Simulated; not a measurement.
# Si2OBa2Pb2, PBEsol: a self-consistent calculation at fixed positions

Program: an electronic-structure code (development build), plane waves with its own PAW datasets. The cell is disordered. It was generated, and needn't be a real material.

## Input

Lengths are in Å, energies in eV and positions fractional. Keys for the starting density, mixing and convergence are left out.

```yaml
crystal:
  lattice:
    - [5.517988, 0.905914, -0.31178]
    - [-0.276797, 7.178446, -0.382023]
    - [-0.283719, 0.344986, 5.350635]
  atoms:
    - { symbol: Si, position: [0.576988, 0.950096, 0.020945] }
    - { symbol: Si, position: [0.609472, 0.06992, 0.57528] }
    - { symbol: O, position: [0.227462, 0.897001, 0.804479] }
    - { symbol: Ba, position: [0.375573, 0.386153, 0.938719] }
    - { symbol: Ba, position: [0.090039, 0.013885, 0.292591] }
    - { symbol: Pb, position: [0.857995, 0.614287, 0.101003] }
    - { symbol: Pb, position: [0.832285, 0.403904, 0.575677] }
kpoints:
  mp_grid: { grid: [3, 3, 4], shift: [0.0, 0.5, 0.0] }
magnetization:
  spin_polarized: false
scf:
  occupations: { method: fermi_dirac }
  lower_state_search: "off"
hamiltonian:
  pseudopotentials: { kind: paw }
  xc: pbesol
basis:
  ecutwfc: 420
```

## Result

- Free energy: -37037.5897 eV per cell, -5291.0842 eV per atom (its zero depends on the PAW datasets)
- Energy extrapolated to zero smearing: -37037.5067 eV per cell
- Valence electrons: 62
- k-points at the start of the run: 19
- Spin: not polarised

Electrons near each atom are the smooth valence density's integral over a sphere (radii in Å: Si 1.40, O 0.95, Ba 1.40, Pb 1.40). The spheres may overlap, only waves up to 11 Å⁻¹ are summed, and the values aren't ionic charges.

| Atom | Electrons |
|---|---|
| Si 1 | 3.07 |
| Si 2 | 2.99 |
| O 3 | 5.38 |
| Ba 4 | 7.40 |
| Ba 5 | 7.40 |
| Pb 6 | 12.13 |
| Pb 7 | 12.11 |

Long-wave Fourier components of the smooth valence density, as its integral over the cell times exp(-iG·r), in electrons:

| h k l | d, Å | Re | Im |
|---|---|---|---|
| 0 1 0 | 7.134 | -6.87 | -1.65 |
| 1 0 0 | 5.528 | 9.93 | 7.64 |
| 0 0 1 | 5.342 | 5.57 | 0.73 |
| 1 1 0 | 4.669 | -3.61 | -11.2 |
| 0 1 1 | 4.330 | 2.48 | 8.08 |
| 0 1 -1 | 4.224 | -7.24 | 11.2 |
| 1 -1 0 | 4.121 | -4.24 | -18.9 |
| 1 0 -1 | 4.048 | -7.77 | 0.78 |
| 1 0 1 | 3.663 | 0.23 | -11.5 |
| 1 1 -1 | 3.639 | -9.56 | 4.10 |
| 0 2 0 | 3.567 | 13.0 | 7.54 |
| 1 -1 -1 | 3.413 | 10.7 | 4.79 |
| 1 1 1 | 3.404 | -5.90 | 14.3 |
| 1 2 0 | 3.189 | 10.3 | -3.04 |

This state isn't known to be the ground state.
